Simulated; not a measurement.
# O8Li2Ti2Sb2, PBE: a self-consistent calculation at fixed positions

Program: an electronic-structure code (development build), plane waves with its own PAW datasets. The cell is a known structure type with other elements put in, at an estimated volume. It was generated, and needn't be a real material.

## Input

Lengths are in Å, energies in eV and positions fractional. Keys for the starting density, mixing and convergence are left out.

```yaml
crystal:
  lattice:
    - [2.9226794, 4.36920188, 0.0]
    - [2.9226794, -4.36920188, 0.0]
    - [0.0, 0.0, -6.51773848]
  atoms:
    - { symbol: O, position: [0.695, 0.761, 0.75] }
    - { symbol: O, position: [0.305, 0.239, 0.25] }
    - { symbol: O, position: [0.761, 0.695, 0.25] }
    - { symbol: O, position: [0.239, 0.305, 0.75] }
    - { symbol: Li, position: [0.676, 0.324, 0.75] }
    - { symbol: Li, position: [0.324, 0.676, 0.25] }
    - { symbol: Ti, position: [0.0, 0.0, 0.0], spin: 1.0 }
    - { symbol: Ti, position: [0.0, 0.0, 0.5], spin: 1.0 }
    - { symbol: Sb, position: [0.3504, 0.6496, 0.75] }
    - { symbol: Sb, position: [0.6496, 0.3504, 0.25] }
    - { symbol: O, position: [0.247, 0.753, 0.957] }
    - { symbol: O, position: [0.753, 0.247, 0.457] }
    - { symbol: O, position: [0.753, 0.247, 0.043] }
    - { symbol: O, position: [0.247, 0.753, 0.543] }
kpoints:
  mp_grid: { grid: [4, 4, 3], shift: [0.0, 0.0, 0.5] }
magnetization:
  spin_polarized: true
scf:
  occupations: { method: fermi_dirac }
hamiltonian:
  pseudopotentials: { kind: paw }
  xc: pbe
total_charge: 2
basis:
  ecutwfc: 420
```

## Result

- Free energy: -22929.0442 eV per cell, -1637.7889 eV per atom (its zero depends on the PAW datasets)
- Energy extrapolated to zero smearing: -22928.9652 eV per cell
- Valence electrons: 106
- k-points at the start of the run: 14
- Spin: collinear
- Total spin moment of the cell: about 2.0 μB

Electrons near each atom are the smooth valence density's integral over a sphere (radii in Å: O 0.95, Li 1.40, Ti 1.40, Sb 1.40). The spheres may overlap, only waves up to 11 Å⁻¹ are summed, and the values aren't ionic charges. The spin moments are the program's own, from other spheres that don't overlap.

| Atom | Electrons | Spin moment, μB |
|---|---|---|
| O 1 | 5.90 | 0.00 |
| O 2 | 5.90 | 0.00 |
| O 3 | 5.90 | 0.00 |
| O 4 | 5.90 | 0.00 |
| Li 5 | 2.92 | 0.00 |
| Li 6 | 2.92 | 0.00 |
| Ti 7 | 10.45 | 0.76 |
| Ti 8 | 10.45 | 0.76 |
| Sb 9 | 16.77 | 0.00 |
| Sb 10 | 16.77 | 0.00 |
| O 11 | 5.97 | -0.01 |
| O 12 | 5.97 | -0.01 |
| O 13 | 5.97 | -0.01 |
| O 14 | 5.97 | -0.01 |

Long-wave Fourier components of the smooth valence density, as its integral over the cell times exp(-iG·r), in electrons:

| h k l | d, Å | Re | Im |
|---|---|---|---|
| 0 1 0 | 4.859 | 0.51 | 0.00 |
| 1 0 0 | 4.859 | 0.51 | 0.00 |
| 1 -1 0 | 4.369 | 6.54 | 0.00 |
| 0 1 1 | 3.895 | -19.1 | 0.00 |
| 0 1 -1 | 3.895 | 19.1 | 0.00 |
| 1 0 1 | 3.895 | 19.1 | 0.00 |
| 1 0 -1 | 3.895 | -19.1 | 0.00 |
| 1 -1 1 | 3.629 | -23.5 | 0.00 |
| 1 -1 -1 | 3.629 | 23.5 | 0.00 |
| 0 0 2 | 3.259 | -9.79 | 0.00 |
| 1 1 0 | 2.923 | 35.5 | 0.00 |
| 0 1 2 | 2.706 | 26.9 | 0.00 |
| 0 1 -2 | 2.706 | 26.9 | 0.00 |
| 1 0 2 | 2.706 | 26.9 | 0.00 |

This state isn't known to be the ground state.
